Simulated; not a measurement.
# TiCO4H8, PBE +U: a self-consistent calculation at fixed positions

Program: an electronic-structure code (development build), plane waves with its own PAW datasets. The cell is a stack of two films. It was generated, and needn't be a real material.

## Input

Lengths are in Å, energies in eV and positions fractional. Keys for the starting density, mixing and convergence are left out.

```yaml
crystal:
  lattice:
    - [3.869652, 0.037103, 2.6e-05]
    - [1.965705, 3.432761, 0.056156]
    - [6.8e-05, 0.166006, 10.176025]
  atoms:
    - { symbol: Ti, position: [0.013012, 0.811853, 0.134541] }
    - { symbol: C, position: [0.334578, 0.180123, 0.030218] }
    - { symbol: O, position: [0.048831, 0.82066, 0.481584] }
    - { symbol: O, position: [0.718104, 0.105404, 0.879601] }
    - { symbol: O, position: [0.01445, 0.411812, 0.760683] }
    - { symbol: O, position: [0.721637, 0.470989, 0.399368] }
    - { symbol: H, position: [0.016796, 0.622364, 0.642218] }
    - { symbol: H, position: [0.681989, 0.299641, 0.266932] }
    - { symbol: H, position: [0.354114, 0.688787, 0.445733] }
    - { symbol: H, position: [0.345077, 0.16819, 0.833055] }
    - { symbol: H, position: [0.8301, 0.176428, 0.450185] }
    - { symbol: H, position: [0.886533, 0.720017, 0.813612] }
    - { symbol: H, position: [0.849036, 0.22283, 0.828134] }
    - { symbol: H, position: [0.889362, 0.623843, 0.439025] }
kpoints:
  mp_grid: { grid: [5, 5, 2], shift: [0.0, 0.0, 0.5] }
magnetization:
  spin_polarized: true
scf:
  occupations: { method: fermi_dirac }
hamiltonian:
  pseudopotentials: { kind: paw }
  xc: pbe
  hubbard:
    projectors: all-electron-ortho-atomic
    sites: [{ species: Ti, l: d, u_eff: 2.95 }]
basis:
  ecutwfc: 420
```

## Result

- Free energy: -5136.1228 eV per cell, -366.8659 eV per atom (its zero depends on the PAW datasets)
- Energy extrapolated to zero smearing: -5136.0936 eV per cell
- Valence electrons: 48
- k-points at the start of the run: 25
- Spin: collinear
- Total spin moment of the cell: about 1.7 μB

Electrons near each atom are the smooth valence density's integral over a sphere (radii in Å: Ti 1.40, C 1.06, O 0.95, H 0.66). The spheres may overlap, only waves up to 11 Å⁻¹ are summed, and the values aren't ionic charges. The spin moments are the program's own, from other spheres that don't overlap.

| Atom | Electrons | Spin moment, μB |
|---|---|---|
| Ti 1 | 10.38 | 1.09 |
| C 2 | 3.23 | -0.04 |
| O 3 | 5.83 | 0.01 |
| O 4 | 5.78 | 0.02 |
| O 5 | 5.69 | 0.00 |
| O 6 | 5.84 | 0.03 |
| H 7 | 0.43 | 0.00 |
| H 8 | 0.52 | 0.02 |
| H 9 | 0.90 | 0.00 |
| H 10 | 0.57 | 0.00 |
| H 11 | 0.89 | 0.00 |
| H 12 | 0.67 | 0.00 |
| H 13 | 1.07 | 0.00 |
| H 14 | 0.80 | 0.00 |

Eigenvalues of the Hubbard occupation matrices (spin up; spin down):

- Ti 1 3d: 0.05 0.09 0.23 0.67 0.91; 0.02 0.04 0.06 0.11 0.18

Long-wave Fourier components of the smooth valence density, as its integral over the cell times exp(-iG·r), in electrons:

| h k l | d, Å | Re | Im |
|---|---|---|---|
| 0 0 1 | 10.172 | 3.29 | -2.11 |
| 0 0 2 | 5.086 | 3.45 | 4.49 |
| 0 1 0 | 3.412 | 0.33 | 2.58 |
| 1 1 0 | 3.393 | 4.30 | 8.95 |
| 0 0 3 | 3.391 | -13.2 | -14.1 |
| 1 0 0 | 3.339 | 15.0 | 6.01 |
| 0 1 1 | 3.268 | 16.6 | -5.22 |
| 1 1 1 | 3.234 | -2.25 | 0.04 |
| 0 1 -1 | 3.204 | -1.12 | -2.94 |
| 1 1 -1 | 3.204 | -5.65 | 15.2 |
| 1 0 -1 | 3.188 | -0.29 | -1.34 |
| 1 0 1 | 3.157 | -1.31 | -2.15 |
| 0 1 2 | 2.878 | 13.7 | 0.73 |
| 1 1 2 | 2.844 | 11.2 | 4.54 |

This state isn't known to be the ground state.
